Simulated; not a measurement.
# Cr4Ni2, r2SCAN: a self-consistent calculation at fixed positions

Program: an electronic-structure code (development build), plane waves with its own PAW datasets. The cell is a known structure type with other elements put in, then strained and with its atoms displaced. It was generated, and needn't be a real material.

## Input

Lengths are in Å, energies in eV and positions fractional. Keys for the starting density, mixing and convergence are left out.

```yaml
crystal:
  lattice:
    - [-2.735671, 2.714131, 2.186743]
    - [2.735638, -2.739632, 2.21734]
    - [2.802376, 2.806338, -2.217379]
  atoms:
    - { symbol: Cr, position: [0.648615, 0.145351, 0.820025] }
    - { symbol: Cr, position: [0.151001, 0.330891, 0.51295] }
    - { symbol: Cr, position: [0.33066, 0.836375, 0.157617] }
    - { symbol: Cr, position: [0.853886, 0.669756, 0.499358] }
    - { symbol: Ni, position: [0.260535, 0.251504, 0.999981] }
    - { symbol: Ni, position: [0.75272, 0.74395, 0.977286] }
kpoints:
  mp_grid: { grid: [5, 5, 5], shift: [0.0, 0.5, 0.0] }
magnetization:
  spin_polarized: false
scf:
  occupations: { method: fermi_dirac, width: 0.1006 }
  lower_state_search: "off"
hamiltonian:
  pseudopotentials: { kind: paw }
  xc: r2scan
basis:
  ecutwfc: 500
```

## Result

- Free energy: -25218.0289 eV per cell, -4203.0048 eV per atom (its zero depends on the PAW datasets)
- Energy extrapolated to zero smearing: -25217.9038 eV per cell
- Valence electrons: 92
- k-points at the start of the run: 63
- Spin: not polarised

Electrons near each atom are the smooth valence density's integral over a sphere (radii in Å: Cr 1.40, Ni 1.38). The spheres may overlap, only waves up to 11 Å⁻¹ are summed, and the values aren't ionic charges.

| Atom | Electrons |
|---|---|
| Cr 1 | 13.81 |
| Cr 2 | 13.77 |
| Cr 3 | 13.80 |
| Cr 4 | 13.77 |
| Ni 5 | 18.87 |
| Ni 6 | 18.87 |

Long-wave Fourier components of the smooth valence density, as its integral over the cell times exp(-iG·r), in electrons:

| h k l | d, Å | Re | Im |
|---|---|---|---|
| 0 0 1 | 3.957 | 19.0 | 3.77 |
| 1 -1 0 | 3.862 | 17.4 | -1.97 |
| 0 1 -1 | 3.462 | 1.44 | 0.37 |
| 0 1 0 | 3.447 | 0.93 | 0.68 |
| 1 0 -1 | 3.446 | -1.94 | -0.50 |
| 1 0 0 | 3.423 | 0.42 | -0.88 |
| 1 -1 -1 | 2.768 | 11.0 | -2.97 |
| 1 -1 1 | 2.760 | 8.93 | 0.12 |
| 1 1 -1 | 2.202 | 6.09 | 3.28 |
| 0 1 -2 | 2.180 | -17.4 | 0.41 |
| 1 0 -2 | 2.178 | 26.3 | -0.96 |
| 0 1 1 | 2.169 | 19.4 | 1.32 |
| 1 0 1 | 2.161 | -24.1 | -1.55 |
| 1 -2 1 | 2.148 | 21.0 | -0.58 |

This state isn't known to be the ground state.
